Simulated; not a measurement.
# Nb4Rh4, r2SCAN: a self-consistent calculation at fixed positions

Program: an electronic-structure code (development build), plane waves with its own PAW datasets. The cell is a known structure type with other elements put in, at an estimated volume. It was generated, and needn't be a real material.

## Input

Lengths are in Å, energies in eV and positions fractional. Keys for the starting density, mixing and convergence are left out.

```yaml
crystal:
  lattice:
    - [3.76343046, 0.0, 0.0]
    - [-0.00569886, 6.53157417, 0.0]
    - [0.0, 0.0, 5.0322388]
  atoms:
    - { symbol: Nb, position: [0.249, 0.181, 0.132] }
    - { symbol: Nb, position: [0.751, 0.319, 0.632] }
    - { symbol: Nb, position: [0.751, 0.819, 0.868] }
    - { symbol: Nb, position: [0.249, 0.681, 0.368] }
    - { symbol: Rh, position: [0.245, 0.037, 0.622] }
    - { symbol: Rh, position: [0.755, 0.463, 0.122] }
    - { symbol: Rh, position: [0.755, 0.963, 0.378] }
    - { symbol: Rh, position: [0.245, 0.537, 0.878] }
kpoints:
  mp_grid: { grid: [5, 3, 4], shift: [0.0, 0.0, 0.5] }
magnetization:
  spin_polarized: false
scf:
  occupations: { method: fermi_dirac }
  lower_state_search: "off"
hamiltonian:
  pseudopotentials: { kind: paw }
  xc: r2scan
basis:
  ecutwfc: 500
```

## Result

- Free energy: -43915.2177 eV per cell, -5489.4022 eV per atom (its zero depends on the PAW datasets)
- Energy extrapolated to zero smearing: -43915.1046 eV per cell
- Valence electrons: 120
- k-points at the start of the run: 16
- Spin: not polarised

Electrons near each atom are the smooth valence density's integral over a sphere (radii in Å: Nb 1.40, Rh 1.40). The spheres may overlap, only waves up to 11 Å⁻¹ are summed, and the values aren't ionic charges.

| Atom | Electrons |
|---|---|
| Nb 1 | 11.46 |
| Nb 2 | 11.46 |
| Nb 3 | 11.46 |
| Nb 4 | 11.46 |
| Rh 5 | 17.12 |
| Rh 6 | 17.12 |
| Rh 7 | 17.12 |
| Rh 8 | 17.12 |

Long-wave Fourier components of the smooth valence density, as the integral over the cell of the density times exp(-iG·r), in electrons:

| h k l | d, Å | Re | Im |
|---|---|---|---|
| 0 1 1 | 3.986 | -26.3 | 0.00 |
| 0 1 -1 | 3.986 | -26.3 | 0.00 |
| 1 0 0 | 3.763 | 1.79 | 0.00 |
| 0 2 0 | 3.266 | 21.8 | 0.00 |
| 1 0 1 | 3.014 | 9.88 | 0.00 |
| 1 0 -1 | 3.014 | -9.88 | 0.00 |
| 0 2 1 | 2.740 | -1.32 | 0.00 |
| 0 2 -1 | 2.740 | 1.32 | 0.00 |
| 1 -1 1 | 2.737 | 7.46 | 0.00 |
| 1 -1 -1 | 2.737 | 7.46 | 0.00 |
| 1 1 1 | 2.736 | -9.11 | 0.00 |
| 1 1 -1 | 2.736 | -9.11 | 0.00 |
| 0 0 2 | 2.516 | -0.62 | 0.00 |
| 1 -2 0 | 2.468 | 32.7 | 0.00 |

This state isn't known to be the ground state.
